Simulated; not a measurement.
# TbMg3, a composed functional: a self-consistent calculation at fixed positions

Program: an electronic-structure code (development build), plane waves with its own PAW datasets. The cell is a known structure type with other elements put in, at an estimated volume. It was generated, and needn't be a real material.

## Input

Lengths are in Å, energies in eV and positions fractional. Keys for the starting density, mixing and convergence are left out.

```yaml
crystal:
  lattice:
    - [0.0, 3.66422175, 3.66422175]
    - [3.66422175, 0.0, 3.66422175]
    - [3.66422175, 3.66422175, 0.0]
  atoms:
    - { symbol: Tb, position: [0.0, 0.0, 0.0] }
    - { symbol: Mg, position: [0.25, 0.25, 0.25] }
    - { symbol: Mg, position: [0.75, 0.75, 0.75] }
    - { symbol: Mg, position: [0.5, 0.5, 0.5] }
kpoints:
  mp_grid: { grid: [4, 4, 4], shift: [0.0, 0.0, 0.0] }
magnetization:
  spin_polarized: false
scf:
  occupations: { method: fermi_dirac, width: 0.1404 }
  lower_state_search: "off"
hamiltonian:
  pseudopotentials: { kind: paw }
  xc: { exchange: { rpbe: 0.7, pbe: 0.3 }, correlation: pbe }
basis:
  ecutwfc: 420
```

## Result

- Free energy: -15724.4333 eV per cell, -3931.1083 eV per atom (its zero depends on the PAW datasets)
- Energy extrapolated to zero smearing: -15723.7462 eV per cell
- Valence electrons: 49
- k-points at the start of the run: 8
- Spin: not polarised

Electrons near each atom are the smooth valence density's integral over a sphere (radii in Å: Tb 1.40, Mg 1.40). The spheres may overlap, only waves up to 11 Å⁻¹ are summed, and the values aren't ionic charges.

| Atom | Electrons |
|---|---|
| Tb 1 | 16.89 |
| Mg 2 | 8.94 |
| Mg 3 | 8.94 |
| Mg 4 | 8.87 |

Long-wave Fourier components of the smooth valence density, as its integral over the cell times exp(-iG·r), in electrons:

| h k l | d, Å | Re | Im |
|---|---|---|---|
| 0 0 1 | 4.231 | 6.19 | 0.00 |
| 0 1 0 | 4.231 | 6.19 | 0.00 |
| 1 0 0 | 4.231 | 6.19 | 0.00 |
| 1 1 1 | 4.231 | 6.19 | 0.00 |
| 0 1 1 | 3.664 | 5.56 | 0.00 |
| 1 0 1 | 3.664 | 5.56 | 0.00 |
| 1 1 0 | 3.664 | 5.56 | 0.00 |
| 0 1 -1 | 2.591 | 30.1 | 0.00 |
| 1 0 -1 | 2.591 | 30.1 | 0.00 |
| 1 1 2 | 2.591 | 30.1 | 0.00 |
| 1 2 1 | 2.591 | 30.1 | 0.00 |
| 1 -1 0 | 2.591 | 30.1 | 0.00 |
| 2 1 1 | 2.591 | 30.1 | 0.00 |
| 0 1 2 | 2.210 | 2.77 | 0.00 |

This state isn't known to be the ground state.
